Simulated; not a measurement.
# Mn2Cs2C6N6, RPBE: a self-consistent calculation at fixed positions

Program: an electronic-structure code (development build), plane waves with its own PAW datasets. The cell matches entry 4314775 of the Crystallography Open Database, at 0.985 times its volume per atom.

## Input

Lengths are in Å, energies in eV and positions fractional. Keys for the starting density, mixing and convergence are left out.

```yaml
crystal:
  lattice:
    - [0.0, 5.276432, 5.276432]
    - [5.276432, 0.0, 5.276432]
    - [5.276432, 5.276432, 0.0]
  atoms:
    - { symbol: Mn, position: [0.0, 0.0, 0.0] }
    - { symbol: Mn, position: [0.5, 0.5, 0.5] }
    - { symbol: Cs, position: [0.25, 0.25, 0.25] }
    - { symbol: Cs, position: [0.75, 0.75, 0.75] }
    - { symbol: C, position: [0.68214, 0.31786, 0.31786] }
    - { symbol: C, position: [0.31786, 0.68214, 0.31786] }
    - { symbol: C, position: [0.31786, 0.68214, 0.68214] }
    - { symbol: C, position: [0.68214, 0.31786, 0.68214] }
    - { symbol: C, position: [0.31786, 0.31786, 0.68214] }
    - { symbol: C, position: [0.68214, 0.68214, 0.31786] }
    - { symbol: "N", position: [0.79359, 0.20641, 0.20641] }
    - { symbol: "N", position: [0.20641, 0.79359, 0.20641] }
    - { symbol: "N", position: [0.20641, 0.79359, 0.79359] }
    - { symbol: "N", position: [0.79359, 0.20641, 0.79359] }
    - { symbol: "N", position: [0.20641, 0.20641, 0.79359] }
    - { symbol: "N", position: [0.79359, 0.79359, 0.20641] }
kpoints:
  mp_grid: { grid: [3, 3, 3], shift: [0.0, 0.0, 0.0] }
magnetization:
  spin_polarized: false
scf:
  occupations: { method: fermi_dirac }
  lower_state_search: "off"
hamiltonian:
  pseudopotentials: { kind: paw }
  xc: rpbe
basis:
  ecutwfc: 420
```

## Result

- Free energy: -22996.0292 eV per cell, -1437.2518 eV per atom (its zero depends on the PAW datasets)
- Energy extrapolated to zero smearing: -22995.8597 eV per cell
- Valence electrons: 102
- k-points at the start of the run: 4
- Spin: not polarised

Electrons near each atom are the smooth valence density's integral over a sphere (radii in Å: Mn 1.40, Cs 1.40, C 1.06, N 1.02). The spheres may overlap, only waves up to 11 Å⁻¹ are summed, and the values aren't ionic charges.

| Atom | Electrons |
|---|---|
| Mn 1 | 14.26 |
| Mn 2 | 16.18 |
| Cs 3 | 6.68 |
| Cs 4 | 6.68 |
| C 5 | 4.62 |
| C 6 | 4.62 |
| C 7 | 4.62 |
| C 8 | 4.62 |
| C 9 | 4.62 |
| C 10 | 4.62 |
| N 11 | 5.32 |
| N 12 | 5.32 |
| N 13 | 5.32 |
| N 14 | 5.32 |
| N 15 | 5.32 |
| N 16 | 5.32 |

Long-wave Fourier components of the smooth valence density, as its integral over the cell times exp(-iG·r), in electrons:

| h k l | d, Å | Re | Im |
|---|---|---|---|
| 0 0 1 | 6.093 | -1.36 | 0.00 |
| 0 1 0 | 6.093 | -1.36 | 0.00 |
| 1 0 0 | 6.093 | -1.36 | 0.00 |
| 1 1 1 | 6.093 | -1.36 | 0.00 |
| 0 1 1 | 5.276 | 33.4 | 0.00 |
| 1 0 1 | 5.276 | 33.4 | 0.00 |
| 1 1 0 | 5.276 | 33.4 | 0.00 |
| 0 1 -1 | 3.731 | 24.6 | 0.00 |
| 1 0 -1 | 3.731 | 24.6 | 0.00 |
| 1 1 2 | 3.731 | 24.6 | 0.00 |
| 1 -1 0 | 3.731 | 24.6 | 0.00 |
| 1 2 1 | 3.731 | 24.6 | 0.00 |
| 2 1 1 | 3.731 | 24.6 | 0.00 |
| 0 1 2 | 3.182 | -0.95 | 0.00 |

This state isn't known to be the ground state.
